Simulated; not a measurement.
# LiPt6Au, a composed functional: a self-consistent calculation at fixed positions

Program: an electronic-structure code (development build), plane waves with its own PAW datasets. The cell is a crystal's, with a point defect. It was generated, and needn't be a real material.

## Input

Lengths are in Å, energies in eV and positions fractional. Keys for the starting density, mixing and convergence are left out.

```yaml
crystal:
  lattice:
    - [0.002625, 3.897638, 3.891754]
    - [3.887813, 0.008409, 3.88597]
    - [3.886911, 3.890952, 0.009311]
  atoms:
    - { symbol: Li, position: [0.49727, 0.511851, 0.493706] }
    - { symbol: Pt, position: [0.011556, 0.996017, 0.994202] }
    - { symbol: Pt, position: [0.499567, 0.005368, 0.994332] }
    - { symbol: Au, position: [0.501418, 0.011815, 0.476855] }
    - { symbol: Pt, position: [0.998933, 0.479016, 0.502587] }
    - { symbol: Pt, position: [0.986873, 0.50387, 0.011771] }
    - { symbol: Pt, position: [0.474703, 0.493725, 0.016826] }
    - { symbol: Pt, position: [0.995422, 0.004791, 0.492134] }
kpoints:
  mp_grid: { grid: [4, 4, 4], shift: [0.5, 0.5, 0.0] }
magnetization:
  spin_polarized: false
scf:
  occupations: { method: cold, width: 0.0183 }
  lower_state_search: "off"
hamiltonian:
  pseudopotentials: { kind: paw }
  xc: { exchange: r2scan, correlation: pbe }
basis:
  ecutwfc: 500
```

## Result

- Free energy: -88577.8750 eV per cell, -11072.2344 eV per atom (its zero depends on the PAW datasets)
- Energy extrapolated to zero smearing: -88577.8746 eV per cell
- Valence electrons: 130
- k-points at the start of the run: 32
- Spin: not polarised

Electrons near each atom are the smooth valence density's integral over a sphere (radii in Å: Li 1.40, Pt 1.40, Au 1.40). The spheres may overlap, only waves up to 11 Å⁻¹ are summed, and the values aren't ionic charges.

| Atom | Electrons |
|---|---|
| Li 1 | 3.10 |
| Pt 2 | 17.18 |
| Pt 3 | 17.14 |
| Au 4 | 18.15 |
| Pt 5 | 17.16 |
| Pt 6 | 17.13 |
| Pt 7 | 17.18 |
| Pt 8 | 17.15 |

Long-wave Fourier components of the smooth valence density, as its integral over the cell times exp(-iG·r), in electrons:

| h k l | d, Å | Re | Im |
|---|---|---|---|
| 1 1 1 | 4.496 | 12.6 | 3.34 |
| 1 0 0 | 4.492 | 11.0 | -1.54 |
| 0 1 0 | 4.483 | 12.9 | -3.57 |
| 0 0 1 | 4.482 | 11.0 | -4.27 |
| 1 0 1 | 3.890 | -10.2 | -0.43 |
| 0 1 1 | 3.886 | -11.9 | 3.19 |
| 1 1 0 | 3.884 | -12.0 | 0.81 |
| 2 1 1 | 2.754 | -8.81 | -3.99 |
| 1 1 2 | 2.750 | -8.75 | -1.66 |
| 1 -1 0 | 2.749 | -9.02 | 0.09 |
| 1 2 1 | 2.748 | -6.98 | -4.28 |
| 1 0 -1 | 2.746 | -7.41 | -3.56 |
| 0 1 -1 | 2.743 | -8.77 | 1.67 |
| 2 1 2 | 2.348 | 7.28 | 0.66 |

This state isn't known to be the ground state.
